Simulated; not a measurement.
# Se2HoRb, PBE: a self-consistent calculation at fixed positions

Program: an electronic-structure code (development build), plane waves with its own PAW datasets. The cell matches entry 4318776 of the Crystallography Open Database, at 0.986 times its volume per atom.

## Input

Lengths are in Å, energies in eV and positions fractional. Keys for the starting density, mixing and convergence are left out.

```yaml
crystal:
  lattice:
    - [2.083734, 3.609132, 0.0]
    - [-2.083734, 3.609132, 0.0]
    - [-2.083734, 1.203041, 7.84741]
  atoms:
    - { symbol: Se, position: [0.23239, 0.53522, 0.69717] }
    - { symbol: Se, position: [0.76761, 0.46478, 0.30283] }
    - { symbol: Ho, position: [0.5, 0.0, 0.5] }
    - { symbol: Rb, position: [0.0, 0.0, 0.0] }
kpoints:
  mp_grid: { grid: [5, 5, 3], shift: [0.0, 0.0, 0.0] }
magnetization:
  spin_polarized: false
scf:
  occupations: { method: fermi_dirac }
  lower_state_search: "off"
hamiltonian:
  pseudopotentials: { kind: paw }
  xc: pbe
basis:
  ecutwfc: 420
```

## Result

- Free energy: -25528.7741 eV per cell, -6382.1935 eV per atom (its zero depends on the PAW datasets)
- Energy extrapolated to zero smearing: -25528.4305 eV per cell
- Valence electrons: 62
- k-points at the start of the run: 24
- Spin: not polarised

Electrons near each atom are the smooth valence density's integral over a sphere (radii in Å: Se 1.40, Ho 1.40, Rb 1.40). The spheres may overlap, only waves up to 11 Å⁻¹ are summed, and the values aren't ionic charges.

| Atom | Electrons |
|---|---|
| Se 1 | 15.09 |
| Se 2 | 15.09 |
| Ho 3 | 18.89 |
| Rb 4 | 7.45 |

Long-wave Fourier components of the smooth valence density, as its integral over the cell times exp(-iG·r), in electrons:

| h k l | d, Å | Re | Im |
|---|---|---|---|
| 0 0 1 | 7.847 | -21.4 | 0.00 |
| 0 0 2 | 3.924 | 1.19 | 0.00 |
| 1 0 0 | 3.567 | -7.24 | 0.00 |
| 0 1 1 | 3.567 | -7.24 | 0.00 |
| 1 1 0 | 3.567 | -7.24 | 0.00 |
| 1 0 -1 | 3.451 | -3.57 | 0.00 |
| 0 1 0 | 3.451 | -3.57 | 0.00 |
| 1 1 1 | 3.451 | -3.57 | 0.00 |
| 1 0 1 | 3.077 | 38.2 | 0.00 |
| 0 1 2 | 3.077 | 38.2 | 0.00 |
| 1 1 -1 | 3.077 | 38.2 | 0.00 |
| 1 0 -2 | 2.864 | 1.92 | 0.00 |
| 0 1 -1 | 2.864 | 1.92 | 0.00 |
| 1 1 2 | 2.864 | 1.92 | 0.00 |

This state isn't known to be the ground state.
